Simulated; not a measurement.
# Ag2Au2Te4, PBE: a self-consistent calculation at fixed positions

Program: an electronic-structure code (development build), plane waves with its own PAW datasets. The cell is a crystal's, with a point defect. It was generated, and needn't be a real material.

## Input

Lengths are in Å, energies in eV and positions fractional. Keys for the starting density, mixing and convergence are left out.

```yaml
crystal:
  lattice:
    - [5.489815, 0.053977, -0.010586]
    - [0.046551, 4.429862, -0.171243]
    - [-0.009804, -0.288141, 7.346609]
  atoms:
    - { symbol: Ag, position: [0.031182, 0.991361, 0.05966] }
    - { symbol: Au, position: [0.002748, 0.928418, 0.487087] }
    - { symbol: Au, position: [0.53142, 0.445297, 0.985536] }
    - { symbol: Ag, position: [0.495229, 0.449873, 0.529629] }
    - { symbol: Te, position: [0.621804, 0.995622, 0.281091] }
    - { symbol: Te, position: [0.345832, 0.045902, 0.776781] }
    - { symbol: Te, position: [0.142354, 0.419018, 0.287781] }
    - { symbol: Te, position: [0.920596, 0.478657, 0.753029] }
kpoints:
  mp_grid: { grid: [4, 4, 3], shift: [0.5, 0.5, 0.5] }
magnetization:
  spin_polarized: false
scf:
  occupations: { method: gaussian, width: 0.0981 }
  lower_state_search: "off"
hamiltonian:
  pseudopotentials: { kind: paw }
  xc: pbe
basis:
  ecutwfc: 420
```

## Result

- Free energy: -69396.2902 eV per cell, -8674.5363 eV per atom (its zero depends on the PAW datasets)
- Energy extrapolated to zero smearing: -69396.2777 eV per cell
- Valence electrons: 140
- k-points at the start of the run: 24
- Spin: not polarised

Electrons near each atom are the smooth valence density's integral over a sphere (radii in Å: Ag 1.40, Au 1.40, Te 1.40). The spheres may overlap, only waves up to 11 Å⁻¹ are summed, and the values aren't ionic charges.

| Atom | Electrons |
|---|---|
| Ag 1 | 18.16 |
| Au 2 | 17.97 |
| Au 3 | 17.90 |
| Ag 4 | 18.18 |
| Te 5 | 14.15 |
| Te 6 | 14.22 |
| Te 7 | 14.24 |
| Te 8 | 14.08 |

Long-wave Fourier components of the smooth valence density, as the integral over the cell of the density times exp(-iG·r), in electrons:

| h k l | d, Å | Re | Im |
|---|---|---|---|
| 0 0 1 | 7.330 | -4.40 | -2.55 |
| 1 0 0 | 5.489 | 2.84 | -6.54 |
| 0 1 0 | 4.419 | 1.24 | -13.2 |
| 1 0 -1 | 4.398 | -3.01 | 5.73 |
| 1 0 1 | 4.389 | 0.56 | -6.03 |
| 0 1 -1 | 3.922 | 1.58 | 7.28 |
| 0 0 2 | 3.665 | 9.61 | 2.90 |
| 0 1 1 | 3.661 | 4.95 | -16.6 |
| 1 1 0 | 3.477 | 17.6 | 8.37 |
| 1 -1 0 | 3.409 | 27.2 | -15.7 |
| 1 1 -1 | 3.220 | -17.8 | -11.1 |
| 1 -1 1 | 3.163 | 28.5 | -11.5 |
| 1 1 1 | 3.068 | 23.1 | -14.1 |
| 1 0 -2 | 3.051 | -5.80 | 8.73 |

This state isn't known to be the ground state.
